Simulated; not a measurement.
# As2Al2N9Cs2, a composed functional: a self-consistent calculation at fixed positions

Program: an electronic-structure code (development build), plane waves with its own PAW datasets. The cell is a known structure type with other elements put in, at an estimated volume, with no exact symmetry. It was generated, and needn't be a real material.

## Input

Lengths are in Å, energies in eV and positions fractional. Keys for the starting density, mixing and convergence are left out.

```yaml
crystal:
  lattice:
    - [7.12273635, 0.00497267, 0.0691877]
    - [-0.72588717, 8.06113835, -0.01560888]
    - [-1.5097177, -1.62345506, 4.51994349]
  atoms:
    - { symbol: As, position: [0.849149, 0.271502, 0.118476] }
    - { symbol: As, position: [0.153201, 0.710289, 0.874216] }
    - { symbol: Al, position: [0.717104, 0.461119, 0.674815] }
    - { symbol: Al, position: [0.286792, 0.534439, 0.348085] }
    - { symbol: "N", position: [0.789338, 0.282925, 0.44511] }
    - { symbol: "N", position: [0.202535, 0.728219, 0.579163] }
    - { symbol: "N", position: [0.771245, 0.103239, 0.876837] }
    - { symbol: "N", position: [0.229644, 0.889003, 0.121263] }
    - { symbol: "N", position: [0.759493, 0.431056, 0.042497] }
    - { symbol: "N", position: [0.234732, 0.559587, 0.947044] }
    - { symbol: "N", position: [0.915141, 0.673775, 0.787075] }
    - { symbol: "N", position: [0.094495, 0.32235, 0.193939] }
    - { symbol: "N", position: [0.49893, 0.497658, 0.510701] }
    - { symbol: Cs, position: [0.681517, 0.86511, 0.270395] }
    - { symbol: Cs, position: [0.29609, 0.147398, 0.703226] }
kpoints:
  mp_grid: { grid: [3, 3, 4], shift: [0.5, 0.0, 0.0] }
magnetization:
  spin_polarized: false
scf:
  occupations: { method: fermi_dirac }
  lower_state_search: "off"
hamiltonian:
  pseudopotentials: { kind: paw }
  xc: { exchange: r2scan, correlation: pbe }
basis:
  ecutwfc: 500
```

## Result

- Free energy: -25623.0307 eV per cell, -1708.2020 eV per atom (its zero depends on the PAW datasets)
- Energy extrapolated to zero smearing: -25622.7733 eV per cell
- Valence electrons: 99
- k-points at the start of the run: 19
- Spin: not polarised

Electrons near each atom are the smooth valence density's integral over a sphere (radii in Å: As 1.40, Al 1.40, N 1.02, Cs 1.40). The spheres may overlap, only waves up to 11 Å⁻¹ are summed, and the values aren't ionic charges.

| Atom | Electrons |
|---|---|
| As 1 | 17.79 |
| As 2 | 18.47 |
| Al 3 | 4.15 |
| Al 4 | 3.86 |
| N 5 | 4.88 |
| N 6 | 4.98 |
| N 7 | 5.35 |
| N 8 | 5.09 |
| N 9 | 5.14 |
| N 10 | 5.36 |
| N 11 | 5.06 |
| N 12 | 4.99 |
| N 13 | 5.06 |
| Cs 14 | 6.71 |
| Cs 15 | 6.71 |

Long-wave Fourier components of the smooth valence density, as its integral over the cell times exp(-iG·r), in electrons:

| h k l | d, Å | Re | Im |
|---|---|---|---|
| 0 1 0 | 7.588 | -12.4 | -0.89 |
| 1 0 0 | 6.688 | 17.4 | -0.64 |
| 1 -1 0 | 5.575 | -29.6 | 1.77 |
| 0 1 -1 | 4.643 | 14.4 | 1.97 |
| 1 1 0 | 4.598 | 21.5 | 0.99 |
| 0 0 1 | 4.533 | 18.4 | 1.75 |
| 1 0 -1 | 4.518 | 0.25 | -0.50 |
| 1 1 -1 | 4.292 | 25.8 | -0.20 |
| 0 2 0 | 3.794 | -21.4 | -1.23 |
| 1 -2 0 | 3.610 | -8.74 | 2.47 |
| 1 -1 -1 | 3.570 | -33.3 | 3.06 |
| 0 2 -1 | 3.561 | -33.6 | -0.91 |
| 1 -1 1 | 3.466 | -3.10 | 1.72 |
| 0 1 1 | 3.416 | -17.0 | -2.03 |

This state isn't known to be the ground state.
